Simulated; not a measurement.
# AgZn2Sm, LDA: a self-consistent calculation at fixed positions

Program: an electronic-structure code (development build), plane waves with its own PAW datasets. The cell is a known structure type with other elements put in, then strained and with its atoms displaced. It was generated, and needn't be a real material.

## Input

Lengths are in Å, energies in eV and positions fractional. Keys for the starting density, mixing and convergence are left out.

```yaml
crystal:
  lattice:
    - [0.167227, 3.519268, 3.50024]
    - [3.602226, 0.102685, 3.564782]
    - [3.592239, 3.573823, 0.112672]
  atoms:
    - { symbol: Ag, position: [0.032881, 0.010355, 0.013716] }
    - { symbol: Zn, position: [0.219362, 0.246655, 0.280719] }
    - { symbol: Zn, position: [0.762546, 0.738842, 0.731199] }
    - { symbol: Sm, position: [0.476067, 0.507593, 0.464808] }
kpoints:
  mp_grid: { grid: [5, 5, 5], shift: [0.0, 0.0, 0.5] }
magnetization:
  spin_polarized: false
scf:
  occupations: { method: fermi_dirac }
  lower_state_search: "off"
hamiltonian:
  pseudopotentials: { kind: paw }
  xc: lda
basis:
  ecutwfc: 420
```

## Result

- Free energy: -21995.2731 eV per cell, -5498.8183 eV per atom (its zero depends on the PAW datasets)
- Energy extrapolated to zero smearing: -21994.8493 eV per cell
- Valence electrons: 59
- k-points at the start of the run: 63
- Spin: not polarised

Electrons near each atom are the smooth valence density's integral over a sphere (radii in Å: Ag 1.40, Zn 1.40, Sm 1.40). The spheres may overlap, only waves up to 11 Å⁻¹ are summed, and the values aren't ionic charges.

| Atom | Electrons |
|---|---|
| Ag 1 | 17.99 |
| Zn 2 | 11.15 |
| Zn 3 | 11.19 |
| Sm 4 | 13.72 |

Long-wave Fourier components of the smooth valence density, as its integral over the cell times exp(-iG·r), in electrons:

| h k l | d, Å | Re | Im |
|---|---|---|---|
| 1 1 1 | 4.182 | 4.50 | -8.90 |
| 0 1 0 | 4.023 | 3.55 | -0.47 |
| 0 0 1 | 4.006 | 1.27 | -3.59 |
| 1 0 0 | 3.925 | 6.48 | -4.53 |
| 0 1 1 | 3.508 | 5.59 | -0.52 |
| 1 0 1 | 3.492 | 4.29 | -0.75 |
| 1 1 0 | 3.473 | 5.17 | -4.55 |
| 1 2 1 | 2.532 | 31.9 | -0.85 |
| 1 1 2 | 2.532 | 30.8 | -0.56 |
| 2 1 1 | 2.478 | 30.0 | -0.73 |
| 0 1 -1 | 2.448 | 31.8 | -0.39 |
| 1 -1 0 | 2.422 | 31.5 | 0.02 |
| 1 0 -1 | 2.408 | 31.0 | -0.40 |
| 1 2 2 | 2.172 | -0.15 | -7.52 |

This state isn't known to be the ground state.
